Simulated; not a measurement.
# ScCs2F6Ga, BLYP: a self-consistent calculation at fixed positions

Program: an electronic-structure code (development build), plane waves with its own PAW datasets. The cell is a known structure type with other elements put in, then strained and with its atoms displaced. It was generated, and needn't be a real material.

## Input

Lengths are in Å, energies in eV and positions fractional. Keys for the starting density, mixing and convergence are left out.

```yaml
crystal:
  lattice:
    - [3.134788, 5.614845, -0.080541]
    - [-3.178227, 5.639925, -0.194189]
    - [0.092497, -0.129095, 5.345368]
  atoms:
    - { symbol: Sc, position: [0.008194, 0.99615, 0.512397] }
    - { symbol: Cs, position: [0.321758, 0.321016, 0.267704] }
    - { symbol: Cs, position: [0.666898, 0.680921, 0.732219] }
    - { symbol: F, position: [0.146513, 0.115471, 0.765513] }
    - { symbol: F, position: [0.731816, 0.130231, 0.765896] }
    - { symbol: F, position: [0.130198, 0.700996, 0.746145] }
    - { symbol: F, position: [0.283158, 0.857591, 0.241259] }
    - { symbol: F, position: [0.842516, 0.882516, 0.197629] }
    - { symbol: F, position: [0.866092, 0.293432, 0.253428] }
    - { symbol: Ga, position: [0.977897, 0.999612, 0.988842] }
kpoints:
  mp_grid: { grid: [4, 3, 4], shift: [0.5, 0.5, 0.0] }
magnetization:
  spin_polarized: false
scf:
  occupations: { method: fermi_dirac }
  lower_state_search: "off"
hamiltonian:
  pseudopotentials: { kind: paw }
  xc: blyp
basis:
  ecutwfc: 420
```

## Result

- Free energy: -22186.8777 eV per cell, -2218.6878 eV per atom (its zero depends on the PAW datasets)
- Energy extrapolated to zero smearing: -22186.7647 eV per cell
- Valence electrons: 84
- k-points at the start of the run: 24
- Spin: not polarised

Electrons near each atom are the smooth valence density's integral over a sphere (radii in Å: Sc 1.40, Cs 1.40, F 0.96, Ga 1.40). The spheres may overlap, only waves up to 11 Å⁻¹ are summed, and the values aren't ionic charges.

| Atom | Electrons |
|---|---|
| Sc 1 | 10.16 |
| Cs 2 | 6.69 |
| Cs 3 | 6.69 |
| F 4 | 6.76 |
| F 5 | 6.80 |
| F 6 | 6.73 |
| F 7 | 6.71 |
| F 8 | 6.75 |
| F 9 | 6.71 |
| Ga 10 | 13.10 |

Long-wave Fourier components of the smooth valence density, as its integral over the cell times exp(-iG·r), in electrons:

| h k l | d, Å | Re | Im |
|---|---|---|---|
| 1 1 0 | 5.622 | 26.4 | 1.09 |
| 0 1 0 | 5.518 | 29.5 | 0.63 |
| 1 0 0 | 5.487 | 28.6 | 1.30 |
| 0 0 1 | 5.338 | 4.58 | 1.67 |
| 1 1 -1 | 3.968 | 4.15 | 1.49 |
| 0 1 -1 | 3.945 | 8.51 | -1.16 |
| 1 0 1 | 3.840 | 2.94 | 5.42 |
| 1 0 -1 | 3.813 | 5.21 | 1.01 |
| 1 1 1 | 3.781 | 1.98 | 4.79 |
| 0 1 1 | 3.737 | 3.20 | 2.29 |
| 1 2 0 | 3.232 | 14.5 | 0.86 |
| 2 1 0 | 3.213 | 13.8 | 2.66 |
| 1 -1 0 | 3.155 | 13.6 | 2.19 |
| 1 2 -1 | 2.841 | -3.64 | 0.90 |

This state isn't known to be the ground state.
